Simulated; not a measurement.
# TbBiAu2, PBE: a self-consistent calculation at fixed positions

Program: an electronic-structure code (development build), plane waves with its own PAW datasets. The cell is a known structure type with other elements put in, then strained and with its atoms displaced. It was generated, and needn't be a real material.

## Input

Lengths are in Å, energies in eV and positions fractional. Keys for the starting density, mixing and convergence are left out.

```yaml
crystal:
  lattice:
    - [0.030867, 3.478541, 3.41927]
    - [3.428137, 0.036913, 3.413224]
    - [3.515992, 3.56035, -0.050941]
  atoms:
    - { symbol: Tb, position: [0.570356, 0.547812, 0.440824] }
    - { symbol: Bi, position: [0.924978, 0.949293, 0.147095] }
    - { symbol: Au, position: [0.249529, 0.198215, 0.250085] }
    - { symbol: Au, position: [0.754739, 0.67714, 0.758806] }
kpoints:
  mp_grid: { grid: [5, 5, 5], shift: [0.5, 0.5, 0.0] }
magnetization:
  spin_polarized: false
scf:
  occupations: { method: fermi_dirac }
  lower_state_search: "off"
hamiltonian:
  pseudopotentials: { kind: paw }
  xc: pbe
basis:
  ecutwfc: 420
```

## Result

- Free energy: -48632.9035 eV per cell, -12158.2259 eV per atom (its zero depends on the PAW datasets)
- Energy extrapolated to zero smearing: -48632.5159 eV per cell
- Valence electrons: 72
- k-points at the start of the run: 63
- Spin: not polarised

Electrons near each atom are the smooth valence density's integral over a sphere (radii in Å: Tb 1.40, Bi 1.40, Au 1.40). The spheres may overlap, only waves up to 11 Å⁻¹ are summed, and the values aren't ionic charges.

| Atom | Electrons |
|---|---|
| Tb 1 | 17.32 |
| Bi 2 | 13.19 |
| Au 3 | 18.08 |
| Au 4 | 18.10 |

Long-wave Fourier components of the smooth valence density, as its integral over the cell times exp(-iG·r), in electrons:

| h k l | d, Å | Re | Im |
|---|---|---|---|
| 0 0 1 | 4.087 | -6.22 | -13.4 |
| 1 1 1 | 4.007 | -2.36 | 4.00 |
| 1 0 0 | 3.962 | -3.14 | 10.6 |
| 0 1 0 | 3.952 | -5.45 | 6.62 |
| 1 0 1 | 3.499 | -5.17 | -3.82 |
| 0 1 1 | 3.455 | -4.14 | -13.5 |
| 1 1 0 | 3.441 | -8.53 | -12.1 |
| 1 1 2 | 2.501 | 31.5 | 0.73 |
| 0 1 -1 | 2.469 | 27.0 | 7.42 |
| 1 0 -1 | 2.458 | 26.7 | -0.88 |
| 2 1 1 | 2.438 | 30.1 | 1.19 |
| 1 2 1 | 2.419 | 27.0 | 7.67 |
| 1 -1 0 | 2.418 | 32.5 | -7.78 |
| 1 0 2 | 2.135 | -8.12 | -7.29 |

This state isn't known to be the ground state.
